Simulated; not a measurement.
# NdBi2O4Br, a composed functional: a self-consistent calculation at fixed positions

Program: an electronic-structure code (development build), plane waves with its own PAW datasets. The cell is disordered. It was generated, and needn't be a real material.

## Input

Lengths are in Å, energies in eV and positions fractional. Keys for the starting density, mixing and convergence are left out.

```yaml
crystal:
  lattice:
    - [6.139784, -0.138505, 0.133356]
    - [-0.078359, 5.220244, -0.269275]
    - [0.752181, 1.322674, 4.561439]
  atoms:
    - { symbol: Nd, position: [0.401572, 0.36891, 0.120131] }
    - { symbol: Bi, position: [0.945104, 0.17987, 0.885949] }
    - { symbol: Bi, position: [0.081645, 0.797348, 0.386376] }
    - { symbol: O, position: [0.845057, 0.163292, 0.412113] }
    - { symbol: O, position: [0.749033, 0.49321, 0.469996] }
    - { symbol: O, position: [0.650476, 0.935348, 0.284102] }
    - { symbol: O, position: [0.47037, 0.638504, 0.535628] }
    - { symbol: Br, position: [0.354676, 0.967047, 0.736247] }
kpoints:
  mp_grid: { grid: [3, 4, 4], shift: [0.5, 0.0, 0.5] }
magnetization:
  spin_polarized: false
scf:
  occupations: { method: fermi_dirac, width: 0.0121 }
  lower_state_search: "off"
hamiltonian:
  pseudopotentials: { kind: paw }
  xc: { exchange: b88, correlation: pbe }
basis:
  ecutwfc: 420
```

## Result

- Free energy: -37296.3170 eV per cell, -4662.0396 eV per atom (its zero depends on the PAW datasets)
- Energy extrapolated to zero smearing: -37296.3099 eV per cell
- Valence electrons: 75
- k-points at the start of the run: 24
- Spin: not polarised

Electrons near each atom are the smooth valence density's integral over a sphere (radii in Å: Nd 1.40, Bi 1.40, O 0.95, Br 1.40). The spheres may overlap, only waves up to 11 Å⁻¹ are summed, and the values aren't ionic charges.

| Atom | Electrons |
|---|---|
| Nd 1 | 11.43 |
| Bi 2 | 12.75 |
| Bi 3 | 12.78 |
| O 4 | 5.43 |
| O 5 | 5.36 |
| O 6 | 5.38 |
| O 7 | 5.43 |
| Br 8 | 6.20 |

Long-wave Fourier components of the smooth valence density, as its integral over the cell times exp(-iG·r), in electrons:

| h k l | d, Å | Re | Im |
|---|---|---|---|
| 1 0 0 | 6.033 | 4.38 | 0.93 |
| 0 1 0 | 5.079 | 5.25 | -4.45 |
| 0 0 1 | 4.607 | -9.40 | -9.60 |
| 1 -1 0 | 4.048 | 3.27 | 4.53 |
| 1 0 1 | 4.038 | 0.43 | -2.52 |
| 0 1 1 | 3.895 | 7.20 | -15.7 |
| 1 1 0 | 3.741 | 17.7 | -1.16 |
| 1 1 1 | 3.423 | 12.0 | 3.56 |
| 1 0 -1 | 3.374 | -2.65 | -8.14 |
| 1 -1 -1 | 3.140 | 11.8 | 10.4 |
| 0 1 -1 | 3.074 | -3.08 | -16.9 |
| 2 0 0 | 3.017 | 8.27 | 8.71 |
| 1 -1 1 | 2.951 | 1.86 | 4.58 |
| 2 0 1 | 2.768 | -3.04 | 11.0 |

This state isn't known to be the ground state.
